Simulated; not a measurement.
# In6Tb2, r2SCAN +U: a self-consistent calculation at fixed positions

Program: an electronic-structure code (development build), plane waves with its own PAW datasets. The cell matches entry 1539390 of the Crystallography Open Database, at 1.036 times its volume per atom.

## Input

Lengths are in Å, energies in eV and positions fractional. Keys for the starting density, mixing and convergence are left out.

```yaml
crystal:
  lattice:
    - [9.26932867, 0.0, 0.0]
    - [0.0, 4.63466433, 0.0]
    - [0.0, 0.0, 4.63466433]
  atoms:
    - { symbol: In, position: [0.0, 0.5, 0.5] }
    - { symbol: In, position: [0.5, 0.5, 0.5] }
    - { symbol: In, position: [0.25, 0.0, 0.5] }
    - { symbol: In, position: [0.75, 0.0, 0.5] }
    - { symbol: In, position: [0.25, 0.5, 0.0] }
    - { symbol: In, position: [0.75, 0.5, 0.0] }
    - { symbol: Tb, position: [0.0, 0.0, 0.0] }
    - { symbol: Tb, position: [0.5, 0.0, 0.0] }
kpoints:
  mp_grid: { grid: [2, 4, 4], shift: [0.5, 0.5, 0.5] }
magnetization:
  spin_polarized: true
scf:
  occupations: { method: gaussian, width: 0.0241 }
hamiltonian:
  pseudopotentials: { kind: paw }
  xc: r2scan
  hubbard:
    projectors: all-electron-ortho-atomic
    sites: [{ species: Tb, l: f, u: 5.39, j: 0.74 }]
basis:
  ecutwfc: 500
```

## Result

- Free energy: -53588.5438 eV per cell, -6698.5680 eV per atom (its zero depends on the PAW datasets)
- Energy extrapolated to zero smearing: -53588.5432 eV per cell
- Valence electrons: 116
- k-points at the start of the run: 16 (the crystal's symmetry wasn't imposed)
- Spin: collinear
- Total spin moment of the cell: about 12.5 μB

Electrons near each atom are the smooth valence density's integral over a sphere (radii in Å: In 1.40, Tb 1.40). The spheres may overlap, only waves up to 11 Å⁻¹ are summed, and the values aren't ionic charges. The spin moments are the program's own, from other spheres that don't overlap.

| Atom | Electrons | Spin moment, μB |
|---|---|---|
| In 1 | 11.47 | -0.03 |
| In 2 | 11.47 | -0.03 |
| In 3 | 11.46 | 0.01 |
| In 4 | 11.46 | 0.01 |
| In 5 | 11.46 | 0.01 |
| In 6 | 11.46 | 0.01 |
| Tb 7 | 16.70 | 6.17 |
| Tb 8 | 16.70 | 6.17 |

Long-wave Fourier components of the smooth valence density, as its integral over the cell times exp(-iG·r), in electrons:

| h k l | d, Å | Re | Im |
|---|---|---|---|
| 2 0 0 | 4.635 | 9.67 | 0.00 |
| 0 0 1 | 4.635 | 9.63 | 0.00 |
| 0 1 0 | 4.635 | 9.63 | 0.00 |
| 2 0 1 | 3.277 | 7.97 | 0.00 |
| 2 0 -1 | 3.277 | 7.97 | 0.00 |
| 2 1 0 | 3.277 | 7.97 | 0.00 |
| 2 -1 0 | 3.277 | 7.97 | 0.00 |
| 0 1 1 | 3.277 | 7.98 | 0.00 |
| 0 1 -1 | 3.277 | 7.98 | 0.00 |
| 2 1 1 | 2.676 | 61.3 | 0.00 |
| 2 1 -1 | 2.676 | 61.3 | 0.00 |
| 2 -1 1 | 2.676 | 61.3 | 0.00 |
| 2 -1 -1 | 2.676 | 61.3 | 0.00 |
| 4 0 0 | 2.317 | 52.5 | 0.00 |

This state isn't known to be the ground state. An open f shell has many self-consistent states, and a run often ends in a higher one.
